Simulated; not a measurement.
# NbO6GdLi2, a composed functional: a self-consistent calculation at fixed positions

Program: an electronic-structure code (development build), plane waves with its own PAW datasets. The cell is a known structure type with other elements put in, at an estimated volume. It was generated, and needn't be a real material.

## Input

Lengths are in Å, energies in eV and positions fractional. Keys for the starting density, mixing and convergence are left out.

```yaml
crystal:
  lattice:
    - [0.0, 5.326731, 0.0]
    - [5.326731, 0.0, 0.0]
    - [2.663366, 2.663366, -3.782887]
  atoms:
    - { symbol: Nb, position: [0.5, 0.5, 0.0] }
    - { symbol: O, position: [0.269, 0.269, 0.462] }
    - { symbol: O, position: [0.731, 0.731, 0.538] }
    - { symbol: Gd, position: [0.0, 0.0, 0.0] }
    - { symbol: O, position: [0.3, 0.242, 0.0] }
    - { symbol: O, position: [0.242, 0.7, 0.0] }
    - { symbol: O, position: [0.7, 0.758, 0.0] }
    - { symbol: O, position: [0.758, 0.3, 0.0] }
    - { symbol: Li, position: [0.75, 0.25, 0.5] }
    - { symbol: Li, position: [0.25, 0.75, 0.5] }
kpoints:
  mp_grid: { grid: [4, 4, 5], shift: [0.0, 0.0, 0.5] }
magnetization:
  spin_polarized: false
scf:
  occupations: { method: methfessel_paxton, width: 0.011 }
  lower_state_search: "off"
hamiltonian:
  pseudopotentials: { kind: paw }
  xc: { exchange: { rpbe: 0.52, slater: 0.48 }, correlation: pbesol }
basis:
  ecutwfc: 420
```

## Result

- Free energy: -17464.9716 eV per cell, -1746.4972 eV per atom (its zero depends on the PAW datasets)
- Energy extrapolated to zero smearing: -17464.9710 eV per cell
- Valence electrons: 73
- k-points at the start of the run: 42
- Spin: not polarised

Electrons near each atom are the smooth valence density's integral over a sphere (radii in Å: Nb 1.40, O 0.95, Gd 1.40, Li 1.40). The spheres may overlap, only waves up to 11 Å⁻¹ are summed, and the values aren't ionic charges.

| Atom | Electrons |
|---|---|
| Nb 1 | 15.25 |
| O 2 | 5.87 |
| O 3 | 5.87 |
| Gd 4 | 16.86 |
| O 5 | 5.88 |
| O 6 | 5.88 |
| O 7 | 5.88 |
| O 8 | 5.88 |
| Li 9 | 2.40 |
| Li 10 | 2.40 |

Long-wave Fourier components of the smooth valence density, as its integral over the cell times exp(-iG·r), in electrons:

| h k l | d, Å | Re | Im |
|---|---|---|---|
| 0 1 0 | 4.356 | 0.35 | 0.00 |
| 1 0 0 | 4.356 | 0.35 | 0.00 |
| 0 1 1 | 4.356 | 0.35 | 0.00 |
| 1 0 1 | 4.356 | 0.35 | 0.00 |
| 0 0 1 | 3.783 | 27.1 | 0.00 |
| 1 -1 0 | 3.767 | 26.4 | 0.00 |
| 1 1 1 | 3.767 | 26.4 | 0.00 |
| 1 1 2 | 2.669 | 10.3 | 0.00 |
| 1 -1 1 | 2.669 | 10.3 | 0.00 |
| 1 -1 -1 | 2.669 | 10.3 | 0.00 |
| 1 1 0 | 2.669 | 10.3 | 0.00 |
| 0 2 1 | 2.663 | 12.0 | 0.00 |
| 2 0 1 | 2.663 | 12.0 | 0.00 |
| 0 1 2 | 2.279 | 3.76 | 0.00 |

This state isn't known to be the ground state.
